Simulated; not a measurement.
# O2Cu2Sr, r2SCAN: a self-consistent calculation at fixed positions

Program: an electronic-structure code (development build), plane waves with its own PAW datasets. The system is an isolated atom, molecule or cluster in a periodic box.

## Input

Lengths are in Å, energies in eV and positions fractional. Keys for the starting density, mixing and convergence are left out.

```yaml
crystal:
  lattice:
    - [11.241638, 0.0, 0.0]
    - [0.0, 11.241638, 0.0]
    - [0.0, 0.0, 11.241638]
  atoms:
    - { symbol: O, position: [0.5, 0.5, 0.5] }
    - { symbol: Cu, position: [0.507122521, 0.337253915, 0.50907021], spin: 1 }
    - { symbol: Cu, position: [0.507122521, 0.662746085, 0.50907021], spin: 1 }
    - { symbol: Sr, position: [0.665598608, 0.5, 0.364771419] }
    - { symbol: O, position: [0.665598608, 0.662746085, 0.325742032] }
kpoints:
  mp_grid: { grid: [1, 1, 1], shift: [0.0, 0.0, 0.0] }
magnetization:
  spin_polarized: true
scf:
  occupations: { method: fermi_dirac }
hamiltonian:
  pseudopotentials: { kind: paw }
  xc: r2scan
basis:
  ecutwfc: 500
```

## Result

- Free energy: -17946.9209 eV per cell, -3589.3842 eV per atom (its zero depends on the PAW datasets)
- Energy extrapolated to zero smearing: -17946.8856 eV per cell
- Valence electrons: 60
- k-points at the start of the run: 1
- Spin: collinear
- Total spin moment of the cell: about 0.0 μB

Electrons near each atom are the smooth valence density's integral over a sphere (radii in Å: O 0.95, Cu 1.40, Sr 1.40). The spheres may overlap, only waves up to 11 Å⁻¹ are summed, and the values aren't ionic charges. The spin moments are the program's own, from other spheres that don't overlap.

| Atom | Electrons | Spin moment, μB |
|---|---|---|
| O 1 | 5.65 | -0.01 |
| Cu 2 | 18.40 | 0.01 |
| Cu 3 | 18.32 | -0.03 |
| Sr 4 | 8.61 | -0.01 |
| O 5 | 5.61 | -0.22 |

Long-wave Fourier components of the smooth valence density, as its integral over the cell times exp(-iG·r), in electrons:

| h k l | d, Å | Re | Im |
|---|---|---|---|
| 0 0 1 | 11.242 | -51.8 | -10.2 |
| 0 1 0 | 11.242 | -37.6 | 5.41 |
| 1 0 0 | 11.242 | -50.8 | 14.8 |
| 0 1 1 | 7.949 | 36.8 | 5.68 |
| 0 1 -1 | 7.949 | 27.1 | -10.2 |
| 1 0 1 | 7.949 | 56.4 | -4.91 |
| 1 0 -1 | 7.949 | 36.3 | -12.8 |
| 1 1 0 | 7.949 | 26.2 | -13.3 |
| 1 -1 0 | 7.949 | 35.6 | -8.15 |
| 1 1 1 | 6.490 | -35.6 | 8.30 |
| 1 1 -1 | 6.490 | -16.0 | 6.89 |
| 1 -1 1 | 6.490 | -34.9 | -1.91 |
| 1 -1 -1 | 6.490 | -24.8 | 12.9 |
| 0 0 2 | 5.621 | 35.8 | 8.45 |

This state isn't known to be the ground state.
